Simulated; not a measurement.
# Te2Pr2, PBE +U: a self-consistent calculation at fixed positions

Program: an electronic-structure code (development build), plane waves with its own PAW datasets. The cell matches entry 1541614 of the Crystallography Open Database, at 0.988 times its volume per atom.

## Input

Lengths are in Å, energies in eV and positions fractional. Keys for the starting density, mixing and convergence are left out.

```yaml
crystal:
  lattice:
    - [3.14843022, 6.29686043, 3.14843022]
    - [3.14843022, 0.0, 3.14843022]
    - [-3.14843022, 0.0, 3.14843022]
  atoms:
    - { symbol: Te, position: [0.0, 0.5, 0.5] }
    - { symbol: Te, position: [0.5, 0.5, 0.0] }
    - { symbol: Pr, position: [0.0, 0.0, 0.0], spin: 2.0 }
    - { symbol: Pr, position: [0.5, 0.0, 0.5], spin: 2.0 }
kpoints:
  mp_grid: { grid: [3, 5, 4], shift: [0.0, 0.5, 0.5] }
magnetization:
  spin_polarized: true
scf:
  occupations: { method: fermi_dirac, width: 0.0133 }
hamiltonian:
  pseudopotentials: { kind: paw }
  xc: pbe
  hubbard:
    projectors: all-electron-ortho-atomic
    sites: [{ species: Pr, l: f, u_eff: 2.06 }]
basis:
  ecutwfc: 420
```

## Result

- Free energy: -27834.1864 eV per cell, -6958.5466 eV per atom (its zero depends on the PAW datasets)
- Energy extrapolated to zero smearing: -27834.1849 eV per cell
- Valence electrons: 58
- k-points at the start of the run: 30 (the crystal's symmetry wasn't imposed)
- Spin: collinear
- Total spin moment of the cell: about 5.0 μB

Electrons near each atom are the smooth valence density's integral over a sphere (radii in Å: Te 1.40, Pr 1.40). The spheres may overlap, only waves up to 11 Å⁻¹ are summed, and the values aren't ionic charges. The spin moments are the program's own, from other spheres that don't overlap.

| Atom | Electrons | Spin moment, μB |
|---|---|---|
| Te 1 | 14.30 | -0.02 |
| Te 2 | 14.30 | -0.02 |
| Pr 3 | 10.47 | 2.33 |
| Pr 4 | 10.47 | 2.33 |

Long-wave Fourier components of the smooth valence density, as its integral over the cell times exp(-iG·r), in electrons:

| h k l | d, Å | Re | Im |
|---|---|---|---|
| 1 0 -1 | 3.635 | -7.66 | 0.00 |
| 2 1 0 | 3.635 | -7.67 | 0.00 |
| 0 1 0 | 3.635 | -7.66 | 0.00 |
| 1 0 1 | 3.635 | -7.68 | 0.00 |
| 1 1 1 | 3.148 | 31.6 | 0.00 |
| 1 1 -1 | 3.148 | 31.6 | 0.00 |
| 2 0 0 | 3.148 | 31.6 | 0.00 |
| 0 0 2 | 2.226 | 20.3 | 0.00 |
| 2 2 0 | 2.226 | 20.4 | 0.00 |
| 3 1 -1 | 2.226 | 20.3 | 0.00 |
| 1 -1 1 | 2.226 | 20.3 | 0.00 |
| 1 -1 -1 | 2.226 | 20.3 | 0.00 |
| 3 1 1 | 2.226 | 20.3 | 0.00 |
| 0 1 2 | 1.899 | -6.75 | 0.00 |

This state isn't known to be the ground state. An open f shell has many self-consistent states, and a run often ends in a higher one.
